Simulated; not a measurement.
# LuFe2O4, r2SCAN: a self-consistent calculation at fixed positions

Program: an electronic-structure code (development build), plane waves with its own PAW datasets. The cell matches entry 9007824 of the Crystallography Open Database, at 0.970 times its volume per atom.

## Input

Lengths are in Å, energies in eV and positions fractional. Keys for the starting density, mixing and convergence are left out.

```yaml
crystal:
  lattice:
    - [1.70270687, 0.98306256, 8.3404923]
    - [-1.70270687, 0.98306256, 8.3404923]
    - [0.0, -1.96611522, 8.3404923]
  atoms:
    - { symbol: Lu, position: [0.0, 0.0, 0.0], spin: 0.0 }
    - { symbol: Fe, position: [0.21518, 0.21518, 0.21518], spin: 4.0 }
    - { symbol: Fe, position: [0.78482, 0.78482, 0.78482], spin: 4.0 }
    - { symbol: O, position: [0.1281, 0.1281, 0.1281], spin: 0.0 }
    - { symbol: O, position: [0.8719, 0.8719, 0.8719], spin: 0.0 }
    - { symbol: O, position: [0.2926, 0.2926, 0.2926], spin: 0.0 }
    - { symbol: O, position: [0.7074, 0.7074, 0.7074], spin: 0.0 }
kpoints:
  mp_grid: { grid: [6, 6, 6], shift: [0.0, 0.0, 0.0] }
magnetization:
  spin_polarized: true
scf:
  occupations: { method: cold, width: 0.1057 }
hamiltonian:
  pseudopotentials: { kind: paw }
  xc: r2scan
basis:
  ecutwfc: 500
```

## Result

- Free energy: -25995.7067 eV per cell, -3713.6724 eV per atom (its zero depends on the PAW datasets)
- Energy extrapolated to zero smearing: -25995.7073 eV per cell
- Valence electrons: 81
- k-points at the start of the run: 112 (the crystal's symmetry wasn't imposed)
- Spin: collinear
- Total spin moment of the cell: about 9.0 μB

Electrons near each atom are the smooth valence density's integral over a sphere (radii in Å: Lu 1.40, Fe 1.40, O 0.95). The spheres may overlap, only waves up to 11 Å⁻¹ are summed, and the values aren't ionic charges. The spin moments are the program's own, from other spheres that don't overlap.

| Atom | Electrons | Spin moment, μB |
|---|---|---|
| Lu 1 | 23.14 | 0.01 |
| Fe 2 | 15.77 | 3.61 |
| Fe 3 | 15.77 | 3.61 |
| O 4 | 5.77 | 0.35 |
| O 5 | 5.77 | 0.35 |
| O 6 | 5.82 | 0.11 |
| O 7 | 5.82 | 0.11 |

Long-wave Fourier components of the smooth valence density, as its integral over the cell times exp(-iG·r), in electrons:

| h k l | d, Å | Re | Im |
|---|---|---|---|
| 1 1 1 | 8.341 | 4.73 | 0.00 |
| 2 2 2 | 4.170 | 15.0 | 0.00 |
| 0 0 1 | 2.929 | 25.6 | 0.00 |
| 0 1 0 | 2.929 | 25.6 | 0.00 |
| 1 0 0 | 2.929 | 25.6 | 0.00 |
| 1 1 0 | 2.870 | -11.1 | 0.00 |
| 0 1 1 | 2.870 | -11.1 | 0.00 |
| 1 0 1 | 2.870 | -11.1 | 0.00 |
| 3 3 3 | 2.780 | 35.6 | 0.00 |
| 1 1 2 | 2.668 | 25.2 | 0.00 |
| 1 2 1 | 2.668 | 25.2 | 0.00 |
| 2 1 1 | 2.668 | 25.2 | 0.00 |
| 2 2 1 | 2.541 | 20.6 | 0.00 |
| 1 2 2 | 2.541 | 20.6 | 0.00 |

This state isn't known to be the ground state.
